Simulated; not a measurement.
# CdTiO3, PBEsol with spin-orbit coupling: a self-consistent calculation at fixed positions

Program: an electronic-structure code (development build), plane waves with its own PAW datasets. The cell is a known structure type with other elements put in, at an estimated volume. It was generated, and needn't be a real material.

## Input

Lengths are in Å, energies in eV and positions fractional. Keys for the starting density, mixing and convergence are left out.

```yaml
crystal:
  lattice:
    - [3.83287439, 0.0, 0.0]
    - [0.0, 3.83287439, 0.0]
    - [0.0, 0.0, 3.83287439]
  atoms:
    - { symbol: Cd, position: [0.0, 0.0, 0.0] }
    - { symbol: Ti, position: [0.5, 0.5, 0.5], spin: 1, spin_axis: [0.0, 0.0, 1.0] }
    - { symbol: O, position: [0.5, 0.5, 0.0] }
    - { symbol: O, position: [0.5, 0.0, 0.5] }
    - { symbol: O, position: [0.0, 0.5, 0.5] }
kpoints:
  mp_grid: { grid: [5, 5, 5], shift: [0.0, 0.0, 0.0] }
magnetization:
  noncollinear: true
  spin_orbit: true
scf:
  occupations: { method: fermi_dirac }
hamiltonian:
  pseudopotentials: { kind: paw_fr }
  xc: pbesol
basis:
  ecutwfc: 420
```

## Result

- Free energy: -12346.1876 eV per cell, -2469.2375 eV per atom (its zero depends on the PAW datasets)
- Energy extrapolated to zero smearing: -12346.1836 eV per cell
- Valence electrons: 50
- k-points at the start of the run: 18
- Spin: spinor wavefunctions, with every site's spin moment under 0.01 μB

Electrons near each atom are the smooth valence density's integral over a sphere (radii in Å: Cd 1.40, Ti 1.40, O 0.95). The spheres may overlap, only waves up to 11 Å⁻¹ are summed, and the values aren't ionic charges.

| Atom | Electrons |
|---|---|
| Cd 1 | 18.36 |
| Ti 2 | 12.40 |
| O 3 | 5.70 |
| O 4 | 5.70 |
| O 5 | 5.70 |

Long-wave Fourier components of the smooth valence density, as the integral over the cell of the density times exp(-iG·r), in electrons:

| h k l | d, Å | Re | Im |
|---|---|---|---|
| 0 0 1 | 3.833 | 1.78 | 0.00 |
| 0 1 0 | 3.833 | 1.78 | 0.00 |
| 1 0 0 | 3.833 | 1.78 | 0.00 |
| 0 1 1 | 2.710 | 14.9 | 0.00 |
| 0 1 -1 | 2.710 | 14.9 | 0.00 |
| 1 0 1 | 2.710 | 14.9 | 0.00 |
| 1 0 -1 | 2.710 | 14.9 | 0.00 |
| 1 1 0 | 2.710 | 14.9 | 0.00 |
| 1 -1 0 | 2.710 | 14.9 | 0.00 |
| 1 1 1 | 2.213 | 15.3 | 0.00 |
| 1 1 -1 | 2.213 | 15.3 | 0.00 |
| 1 -1 1 | 2.213 | 15.3 | 0.00 |
| 1 -1 -1 | 2.213 | 15.3 | 0.00 |
| 0 0 2 | 1.916 | 21.9 | 0.00 |

This state isn't known to be the ground state.
